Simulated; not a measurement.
# B4Pd4Ir4, PBE: a self-consistent calculation at fixed positions

Program: an electronic-structure code (development build), plane waves with its own PAW datasets. The cell is strained, with displaced atoms. It was generated, and needn't be a real material.

## Input

Lengths are in Å, energies in eV and positions fractional. Keys for the starting density, mixing and convergence are left out.

```yaml
crystal:
  lattice:
    - [-0.028252, 4.269651, 3.273652]
    - [0.052042, -4.254046, 3.252979]
    - [4.90371, -0.054175, -3.245115]
  atoms:
    - { symbol: B, position: [0.710796, 0.315789, 0.971573] }
    - { symbol: B, position: [0.391104, 0.742458, 0.062577] }
    - { symbol: B, position: [0.476792, 0.607078, 0.521921] }
    - { symbol: B, position: [0.04954, 0.96084, 0.457324] }
    - { symbol: Pd, position: [0.858754, 0.526281, 0.705322] }
    - { symbol: Pd, position: [0.803623, 0.113972, 0.282588] }
    - { symbol: Pd, position: [0.951942, 0.059308, 0.773781] }
    - { symbol: Pd, position: [0.304766, 0.148542, 0.247171] }
    - { symbol: Ir, position: [0.643384, 0.646534, 0.270959] }
    - { symbol: Ir, position: [0.340641, 0.410186, 0.725388] }
    - { symbol: Ir, position: [0.145433, 0.555745, 0.234307] }
    - { symbol: Ir, position: [0.378027, 0.900713, 0.785643] }
kpoints:
  mp_grid: { grid: [4, 4, 4], shift: [0.5, 0.0, 0.5] }
magnetization:
  spin_polarized: false
scf:
  occupations: { method: fermi_dirac }
  lower_state_search: "off"
hamiltonian:
  pseudopotentials: { kind: paw }
  xc: pbe
basis:
  ecutwfc: 420
```

## Result

- Free energy: -76253.8232 eV per cell, -6354.4853 eV per atom (its zero depends on the PAW datasets)
- Energy extrapolated to zero smearing: -76253.7275 eV per cell
- Valence electrons: 152
- k-points at the start of the run: 32
- Spin: not polarised

Electrons near each atom are the smooth valence density's integral over a sphere (radii in Å: B 1.15, Pd 1.40, Ir 1.40). The spheres may overlap, only waves up to 11 Å⁻¹ are summed, and the values aren't ionic charges.

| Atom | Electrons |
|---|---|
| B 1 | 3.18 |
| B 2 | 4.05 |
| B 3 | 4.03 |
| B 4 | 3.63 |
| Pd 5 | 17.60 |
| Pd 6 | 18.08 |
| Pd 7 | 17.79 |
| Pd 8 | 17.73 |
| Ir 9 | 17.05 |
| Ir 10 | 16.67 |
| Ir 11 | 16.71 |
| Ir 12 | 16.56 |

Long-wave Fourier components of the smooth valence density, as its integral over the cell times exp(-iG·r), in electrons:

| h k l | d, Å | Re | Im |
|---|---|---|---|
| 0 0 1 | 4.915 | -4.37 | -1.47 |
| 0 1 0 | 4.608 | -2.48 | -6.59 |
| 1 0 -1 | 4.603 | -5.90 | -13.1 |
| 1 0 0 | 4.582 | 4.09 | -4.95 |
| 0 1 -1 | 4.543 | 9.37 | 1.58 |
| 1 -1 0 | 4.261 | 7.98 | 9.48 |
| 1 1 -1 | 3.263 | -9.21 | -9.57 |
| 1 -1 -1 | 3.250 | -13.2 | 2.16 |
| 1 -1 1 | 3.190 | 0.69 | -0.17 |
| 0 1 1 | 2.789 | 2.09 | -1.10 |
| 1 0 -2 | 2.778 | -1.30 | 5.42 |
| 1 0 1 | 2.764 | -0.03 | 0.56 |
| 0 1 -2 | 2.746 | -1.39 | -10.1 |
| 1 1 0 | 2.728 | -0.68 | -7.29 |

This state isn't known to be the ground state.
